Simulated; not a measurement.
# SeZn5As4, a composed functional: a self-consistent calculation at fixed positions

Program: an electronic-structure code (development build), plane waves with its own PAW datasets. The cell is a stack of two films. It was generated, and needn't be a real material.

## Input

Lengths are in Å, energies in eV and positions fractional. Keys for the starting density, mixing and convergence are left out.

```yaml
crystal:
  lattice:
    - [3.988809, 0.0289, -0.031966]
    - [2.019432, 3.525852, -0.01588]
    - [-0.133343, 0.000494, 16.588804]
  atoms:
    - { symbol: Se, position: [0.173306, 0.838277, 0.071192] }
    - { symbol: Zn, position: [0.498777, 0.173765, 0.127119] }
    - { symbol: Zn, position: [0.97391, 0.928304, 0.338634] }
    - { symbol: Zn, position: [0.359092, 0.225175, 0.533324] }
    - { symbol: Zn, position: [0.669462, 0.564723, 0.716744] }
    - { symbol: Zn, position: [0.039083, 0.866459, 0.920708] }
    - { symbol: As, position: [0.686572, 0.551856, 0.296613] }
    - { symbol: As, position: [0.018882, 0.931324, 0.485624] }
    - { symbol: As, position: [0.358352, 0.232243, 0.671328] }
    - { symbol: As, position: [0.666944, 0.570724, 0.860461] }
kpoints:
  mp_grid: { grid: [5, 5, 1], shift: [0.5, 0.0, 0.5] }
magnetization:
  spin_polarized: false
scf:
  occupations: { method: gaussian, width: 0.0722 }
  lower_state_search: "off"
hamiltonian:
  pseudopotentials: { kind: paw }
  xc: { exchange: r2scan, correlation: pbesol }
basis:
  ecutwfc: 500
```

## Result

- Free energy: -41618.1367 eV per cell, -4161.8137 eV per atom (its zero depends on the PAW datasets)
- Energy extrapolated to zero smearing: -41618.1299 eV per cell
- Valence electrons: 136
- k-points at the start of the run: 13
- Spin: not polarised

Electrons near each atom are the smooth valence density's integral over a sphere (radii in Å: Se 1.40, Zn 1.40, As 1.40). The spheres may overlap, only waves up to 11 Å⁻¹ are summed, and the values aren't ionic charges.

| Atom | Electrons |
|---|---|
| Se 1 | 15.12 |
| Zn 2 | 11.01 |
| Zn 3 | 11.44 |
| Zn 4 | 11.50 |
| Zn 5 | 11.43 |
| Zn 6 | 11.21 |
| As 7 | 14.03 |
| As 8 | 14.09 |
| As 9 | 14.18 |
| As 10 | 14.08 |

Long-wave Fourier components of the smooth valence density, as its integral over the cell times exp(-iG·r), in electrons:

| h k l | d, Å | Re | Im |
|---|---|---|---|
| 0 0 1 | 16.587 | -3.98 | 3.25 |
| 0 0 2 | 8.294 | 2.07 | -0.12 |
| 0 0 3 | 5.529 | 3.55 | -3.59 |
| 0 0 4 | 4.147 | -9.46 | -11.1 |
| 0 1 0 | 3.511 | 8.55 | 9.40 |
| 1 1 0 | 3.490 | 18.5 | 0.27 |
| 1 0 0 | 3.447 | -1.67 | -0.57 |
| 0 1 1 | 3.435 | 2.93 | 2.95 |
| 0 1 -1 | 3.435 | -10.8 | 32.9 |
| 1 1 -1 | 3.424 | 3.98 | 8.57 |
| 1 1 1 | 3.405 | 20.3 | -20.7 |
| 1 0 -1 | 3.384 | -2.76 | 13.3 |
| 1 0 1 | 3.365 | -0.47 | -10.4 |
| 0 0 5 | 3.317 | -65.7 | -1.06 |

This state isn't known to be the ground state.
